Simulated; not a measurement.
# Fe2O6Ni2, r2SCAN: a self-consistent calculation at fixed positions

Program: an electronic-structure code (development build), plane waves with its own PAW datasets. The cell is a known structure type with other elements put in, at an estimated volume. It was generated, and needn't be a real material.

## Input

Lengths are in Å, energies in eV and positions fractional. Keys for the starting density, mixing and convergence are left out.

```yaml
crystal:
  lattice:
    - [2.44171789, 4.22917722, 0.0]
    - [-2.44171789, 4.22917722, 0.0]
    - [0.0, -2.81945148, 4.61677375]
  atoms:
    - { symbol: Fe, position: [0.14183, 0.14183, 0.42549], spin: 4.0 }
    - { symbol: Fe, position: [0.85817, 0.85817, 0.57451], spin: 4.0 }
    - { symbol: O, position: [0.44695, 0.71405, 0.2295] }
    - { symbol: O, position: [0.0685, 0.44695, 0.2295] }
    - { symbol: O, position: [0.71405, 0.0685, 0.2295] }
    - { symbol: O, position: [0.55305, 0.28595, 0.7705] }
    - { symbol: O, position: [0.9315, 0.55305, 0.7705] }
    - { symbol: O, position: [0.28595, 0.9315, 0.7705] }
    - { symbol: Ni, position: [0.35471, 0.35471, 0.06413], spin: 2.0 }
    - { symbol: Ni, position: [0.64529, 0.64529, 0.93587], spin: 2.0 }
kpoints:
  mp_grid: { grid: [5, 5, 4], shift: [0.0, 0.0, 0.5] }
magnetization:
  spin_polarized: true
scf:
  occupations: { method: fermi_dirac, width: 0.0223 }
hamiltonian:
  pseudopotentials: { kind: paw }
  xc: r2scan
basis:
  ecutwfc: 500
```

## Result

- Free energy: -24069.8667 eV per cell, -2406.9867 eV per atom (its zero depends on the PAW datasets)
- Energy extrapolated to zero smearing: -24069.8642 eV per cell
- Valence electrons: 104
- k-points at the start of the run: 50
- Spin: collinear
- Total spin moment of the cell: about 8.0 μB

Electrons near each atom are the smooth valence density's integral over a sphere (radii in Å: Fe 1.40, O 0.95, Ni 1.38). The spheres may overlap, only waves up to 11 Å⁻¹ are summed, and the values aren't ionic charges. The spin moments are the program's own, from other spheres that don't overlap.

| Atom | Electrons | Spin moment, μB |
|---|---|---|
| Fe 1 | 15.48 | 3.74 |
| Fe 2 | 15.48 | 3.74 |
| O 3 | 5.76 | 0.19 |
| O 4 | 5.76 | 0.19 |
| O 5 | 5.76 | 0.19 |
| O 6 | 5.76 | 0.19 |
| O 7 | 5.76 | 0.19 |
| O 8 | 5.76 | 0.19 |
| Ni 9 | 19.18 | -0.61 |
| Ni 10 | 19.18 | -0.61 |

Long-wave Fourier components of the smooth valence density, as its integral over the cell times exp(-iG·r), in electrons:

| h k l | d, Å | Re | Im |
|---|---|---|---|
| 0 0 1 | 4.617 | 8.87 | 0.00 |
| 0 1 0 | 4.045 | -4.95 | 0.00 |
| 1 0 0 | 4.045 | -4.95 | 0.00 |
| 1 1 -1 | 4.045 | -4.95 | 0.00 |
| 0 1 -1 | 3.609 | -14.9 | 0.00 |
| 1 0 -1 | 3.609 | -14.9 | 0.00 |
| 1 1 0 | 3.609 | -14.9 | 0.00 |
| 0 1 1 | 2.679 | -39.6 | 0.00 |
| 1 0 1 | 2.679 | -39.6 | 0.00 |
| 1 1 -2 | 2.679 | -39.6 | 0.00 |
| 1 2 -1 | 2.442 | 32.8 | 0.00 |
| 1 -1 0 | 2.442 | 32.8 | 0.00 |
| 2 1 -1 | 2.442 | 32.8 | 0.00 |
| 0 0 2 | 2.308 | 6.40 | 0.00 |

This state isn't known to be the ground state.
